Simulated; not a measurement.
# PdLi2N2, r2SCAN with spin-orbit coupling: a self-consistent calculation at fixed positions

Program: an electronic-structure code (development build), plane waves with its own PAW datasets. The cell is a known structure type with other elements put in, at an estimated volume. It was generated, and needn't be a real material.

## Input

Lengths are in Å, energies in eV and positions fractional. Keys for the starting density, mixing and convergence are left out.

```yaml
crystal:
  lattice:
    - [0.0, 2.987952, 0.0]
    - [3.756282, 0.0, 0.0]
    - [1.878141, 1.493976, -4.697362]
  atoms:
    - { symbol: Pd, position: [0.0, 0.0, 0.0], spin: 1, spin_axis: [-0.15541, -0.89441, -0.41938] }
    - { symbol: Li, position: [0.265, 0.265, 0.47] }
    - { symbol: Li, position: [0.735, 0.735, 0.53] }
    - { symbol: "N", position: [0.643, 0.143, 0.714] }
    - { symbol: "N", position: [0.357, 0.857, 0.286] }
kpoints:
  mp_grid: { grid: [6, 5, 4], shift: [0.0, 0.0, 0.0] }
magnetization:
  noncollinear: true
  spin_orbit: true
scf:
  occupations: { method: fermi_dirac, width: 0.019 }
hamiltonian:
  pseudopotentials: { kind: paw_fr }
  xc: r2scan
basis:
  ecutwfc: 500
```

## Result

- Free energy: -8157.4944 eV per cell, -1631.4989 eV per atom (its zero depends on the PAW datasets)
- Energy extrapolated to zero smearing: -8157.4929 eV per cell
- Valence electrons: 34
- k-points at the start of the run: 62
- Spin: spinor wavefunctions
- Total spin moment of the cell: about (0.0, -0.2, -0.1) μB

Electrons near each atom are the smooth valence density's integral over a sphere (radii in Å: Pd 1.40, Li 1.40, N 1.02). The spheres may overlap, only waves up to 11 Å⁻¹ are summed, and the values aren't ionic charges. The spin moments are the program's own, under a smooth weight round each atom that overlaps its neighbours', so an atom can show some of a neighbour's spin and they needn't add up to the total.

| Atom | Electrons | Spin moment (x, y, z), μB |
|---|---|---|
| Pd 1 | 17.76 | -0.01, -0.06, -0.03 |
| Li 2 | 4.02 | 0.00, -0.02, -0.01 |
| Li 3 | 4.02 | 0.00, -0.02, -0.01 |
| N 4 | 4.87 | -0.01, -0.06, -0.03 |
| N 5 | 4.87 | -0.01, -0.06, -0.03 |

Long-wave Fourier components of the smooth valence density, as its integral over the cell times exp(-iG·r), in electrons:

| h k l | d, Å | Re | Im |
|---|---|---|---|
| 0 0 1 | 4.697 | 8.14 | 0.00 |
| 0 1 0 | 3.488 | 17.1 | 0.00 |
| 0 1 1 | 3.488 | 17.1 | 0.00 |
| 1 0 0 | 2.847 | 6.70 | 0.00 |
| 1 0 1 | 2.847 | 6.70 | 0.00 |
| 0 1 2 | 2.405 | 5.26 | 0.00 |
| 0 1 -1 | 2.405 | 5.26 | 0.00 |
| 0 0 2 | 2.349 | 7.64 | 0.00 |
| 1 1 1 | 2.338 | 7.11 | 0.00 |
| 1 -1 0 | 2.338 | 7.11 | 0.00 |
| 1 0 2 | 2.162 | 13.3 | 0.00 |
| 1 0 -1 | 2.162 | 13.3 | 0.00 |
| 1 1 0 | 2.093 | 5.89 | 0.00 |
| 1 1 2 | 2.093 | 5.89 | 0.00 |

A later search on this cell and these settings reached a state 16 meV per atom lower, so the state above isn't the ground state.
